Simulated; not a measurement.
# Er2Rh4, PBE: a self-consistent calculation at fixed positions

Program: an electronic-structure code (development build), plane waves with its own PAW datasets. The cell matches entry 1524404 of the Crystallography Open Database, at 0.964 times its volume per atom.

## Input

Lengths are in Å, energies in eV and positions fractional. Keys for the starting density, mixing and convergence are left out.

```yaml
crystal:
  lattice:
    - [0.0, 3.68721024, 3.68721024]
    - [3.68721024, 0.0, 3.68721024]
    - [3.68721024, 3.68721024, 0.0]
  atoms:
    - { symbol: Er, position: [0.0, 0.0, 0.0] }
    - { symbol: Er, position: [0.25, 0.25, 0.25] }
    - { symbol: Rh, position: [0.625, 0.625, 0.625] }
    - { symbol: Rh, position: [0.125, 0.625, 0.625] }
    - { symbol: Rh, position: [0.625, 0.625, 0.125] }
    - { symbol: Rh, position: [0.625, 0.125, 0.625] }
kpoints:
  mp_grid: { grid: [4, 4, 4], shift: [0.0, 0.0, 0.0] }
magnetization:
  spin_polarized: true
scf:
  occupations: { method: gaussian, width: 0.0743 }
hamiltonian:
  pseudopotentials: { kind: paw }
  xc: pbe
basis:
  ecutwfc: 420
```

## Result

- Free energy: -49789.5373 eV per cell, -8298.2562 eV per atom (its zero depends on the PAW datasets)
- Energy extrapolated to zero smearing: -49789.5222 eV per cell
- Valence electrons: 112
- k-points at the start of the run: 36 (the crystal's symmetry wasn't imposed)
- Spin: collinear
- Total spin moment of the cell: about 5.6 μB

Electrons near each atom are the smooth valence density's integral over a sphere (radii in Å: Er 1.40, Rh 1.40). The spheres may overlap, only waves up to 11 Å⁻¹ are summed, and the values aren't ionic charges. The spin moments are the program's own, from other spheres that don't overlap.

| Atom | Electrons | Spin moment, μB |
|---|---|---|
| Er 1 | 20.06 | 2.70 |
| Er 2 | 20.06 | 2.70 |
| Rh 3 | 16.51 | 0.04 |
| Rh 4 | 16.51 | 0.04 |
| Rh 5 | 16.51 | 0.04 |
| Rh 6 | 16.51 | 0.04 |

Long-wave Fourier components of the smooth valence density, as its integral over the cell times exp(-iG·r), in electrons:

| h k l | d, Å | Re | Im |
|---|---|---|---|
| 0 1 0 | 4.258 | -1.54 | 1.54 |
| 1 0 0 | 4.258 | -1.54 | 1.54 |
| 0 0 1 | 4.258 | -1.54 | 1.54 |
| 1 1 1 | 4.258 | -1.54 | -1.54 |
| 0 1 -1 | 2.607 | 26.0 | 0.00 |
| 1 0 -1 | 2.607 | 26.0 | 0.00 |
| 1 -1 0 | 2.607 | 26.0 | 0.00 |
| 1 2 1 | 2.607 | 26.0 | 0.00 |
| 2 1 1 | 2.607 | 26.0 | 0.00 |
| 1 1 2 | 2.607 | 26.0 | 0.00 |
| 1 -1 1 | 2.224 | 22.4 | -22.4 |
| 1 -1 -1 | 2.224 | 22.4 | 22.4 |
| 0 2 1 | 2.224 | 22.4 | 22.4 |
| 1 1 -1 | 2.224 | 22.4 | -22.4 |

This state isn't known to be the ground state. An open f shell has many self-consistent states, and a run often ends in a higher one.
